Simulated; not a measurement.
# As4BrO6K, PBE: a self-consistent calculation at fixed positions

Program: an electronic-structure code (development build), plane waves with its own PAW datasets. The cell is strained, with displaced atoms. It was generated, and needn't be a real material.

## Input

Lengths are in Å, energies in eV and positions fractional. Keys for the starting density, mixing and convergence are left out.

```yaml
crystal:
  lattice:
    - [2.574879, 4.331897, 0.033624]
    - [-2.664162, 4.383445, 0.008266]
    - [0.043243, 0.041244, 8.942587]
  atoms:
    - { symbol: As, position: [0.33556, 0.329355, 0.212509] }
    - { symbol: As, position: [0.658582, 0.671686, 0.209998] }
    - { symbol: As, position: [0.31876, 0.343195, 0.795002] }
    - { symbol: As, position: [0.666927, 0.664649, 0.794826] }
    - { symbol: Br, position: [0.996524, 0.005481, 0.001591] }
    - { symbol: O, position: [0.49836, 0.492621, 0.32218] }
    - { symbol: O, position: [0.503628, 0.007783, 0.323624] }
    - { symbol: O, position: [0.005053, 0.500722, 0.319126] }
    - { symbol: O, position: [0.997527, 0.507176, 0.680679] }
    - { symbol: O, position: [0.496362, 0.012814, 0.680555] }
    - { symbol: O, position: [0.503304, 0.503695, 0.681969] }
    - { symbol: K, position: [0.999723, 0.995176, 0.495592] }
kpoints:
  mp_grid: { grid: [4, 4, 2], shift: [0.0, 0.0, 0.0] }
magnetization:
  spin_polarized: false
scf:
  occupations: { method: fermi_dirac }
  lower_state_search: "off"
hamiltonian:
  pseudopotentials: { kind: paw }
  xc: pbe
basis:
  ecutwfc: 420
```

## Result

- Free energy: -27150.2577 eV per cell, -2262.5215 eV per atom (its zero depends on the PAW datasets)
- Energy extrapolated to zero smearing: -27150.2577 eV per cell
- Valence electrons: 112
- k-points at the start of the run: 20
- Spin: not polarised

Electrons near each atom are the smooth valence density's integral over a sphere (radii in Å: As 1.40, Br 1.40, O 0.95, K 1.40). The spheres may overlap, only waves up to 11 Å⁻¹ are summed, and the values aren't ionic charges.

| Atom | Electrons |
|---|---|
| As 1 | 15.56 |
| As 2 | 15.00 |
| As 3 | 15.17 |
| As 4 | 15.15 |
| Br 5 | 6.04 |
| O 6 | 5.86 |
| O 7 | 5.80 |
| O 8 | 5.81 |
| O 9 | 5.82 |
| O 10 | 5.74 |
| O 11 | 5.83 |
| K 12 | 7.81 |

Long-wave Fourier components of the smooth valence density, as its integral over the cell times exp(-iG·r), in electrons:

| h k l | d, Å | Re | Im |
|---|---|---|---|
| 0 0 1 | 8.942 | -2.13 | -0.43 |
| 0 1 0 | 4.530 | -23.5 | -0.18 |
| 0 0 2 | 4.471 | -49.8 | 2.18 |
| 1 0 0 | 4.450 | -23.0 | -0.66 |
| 1 1 0 | 4.357 | -23.3 | 0.85 |
| 0 1 -1 | 4.047 | -3.19 | 1.47 |
| 0 1 1 | 4.035 | -4.54 | -1.22 |
| 1 0 1 | 4.005 | -3.38 | 1.32 |
| 1 0 -1 | 3.963 | -3.46 | -1.27 |
| 1 1 1 | 3.932 | -2.99 | -1.30 |
| 1 1 -1 | 3.902 | -4.35 | -0.59 |
| 0 1 -2 | 3.188 | 31.9 | 1.27 |
| 0 1 2 | 3.176 | 32.6 | -0.84 |
| 1 0 2 | 3.175 | 31.9 | 0.74 |

This state isn't known to be the ground state.
